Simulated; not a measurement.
# I4Os2, PBE: a self-consistent calculation at fixed positions

Program: an electronic-structure code (development build), plane waves with its own PAW datasets. The cell is a known structure type with other elements put in, then strained and with its atoms displaced. It was generated, and needn't be a real material.

## Input

Lengths are in Å, energies in eV and positions fractional. Keys for the starting density, mixing and convergence are left out.

```yaml
crystal:
  lattice:
    - [4.043403, 0.08771, -0.028167]
    - [0.08771, 4.092276, 0.058456]
    - [-0.080413, 0.166884, 12.054537]
  atoms:
    - { symbol: I, position: [0.981519, 0.505664, 0.128695] }
    - { symbol: I, position: [0.980252, 0.487353, 0.641667] }
    - { symbol: I, position: [0.480176, 0.990896, 0.354307] }
    - { symbol: I, position: [0.493702, 0.972989, 0.850634] }
    - { symbol: Os, position: [0.004502, 0.011606, 0.002555] }
    - { symbol: Os, position: [0.504494, 0.472445, 0.506882] }
kpoints:
  mp_grid: { grid: [5, 5, 2], shift: [0.5, 0.5, 0.0] }
magnetization:
  spin_polarized: false
scf:
  occupations: { method: fermi_dirac, width: 0.0373 }
  lower_state_search: "off"
hamiltonian:
  pseudopotentials: { kind: paw }
  xc: pbe
basis:
  ecutwfc: 420
```

## Result

- Free energy: -52815.3083 eV per cell, -8802.5514 eV per atom (its zero depends on the PAW datasets)
- Energy extrapolated to zero smearing: -52815.2878 eV per cell
- Valence electrons: 100
- k-points at the start of the run: 26
- Spin: not polarised

Electrons near each atom are the smooth valence density's integral over a sphere (radii in Å: I 1.40, Os 1.40). The spheres may overlap, only waves up to 11 Å⁻¹ are summed, and the values aren't ionic charges.

| Atom | Electrons |
|---|---|
| I 1 | 15.17 |
| I 2 | 15.14 |
| I 3 | 15.06 |
| I 4 | 15.06 |
| Os 5 | 14.68 |
| Os 6 | 14.63 |

Long-wave Fourier components of the smooth valence density, as the integral over the cell of the density times exp(-iG·r), in electrons:

| h k l | d, Å | Re | Im |
|---|---|---|---|
| 0 0 1 | 12.050 | 0.70 | 1.52 |
| 0 0 2 | 6.025 | 15.6 | -2.42 |
| 0 1 0 | 4.088 | 0.07 | -0.55 |
| 1 0 0 | 4.040 | -0.13 | 0.95 |
| 0 0 3 | 4.017 | 1.48 | -2.36 |
| 0 1 1 | 3.905 | 21.2 | 1.51 |
| 1 0 -1 | 3.848 | 24.0 | 0.33 |
| 0 1 -1 | 3.838 | 20.9 | 4.06 |
| 1 0 1 | 3.814 | 22.0 | -0.29 |
| 0 1 2 | 3.429 | -6.24 | 40.8 |
| 1 0 -2 | 3.378 | -0.98 | 42.4 |
| 0 1 -2 | 3.339 | -0.11 | -46.0 |
| 1 0 2 | 3.333 | 7.67 | -41.7 |
| 0 0 4 | 3.013 | -18.3 | -8.08 |

This state isn't known to be the ground state.
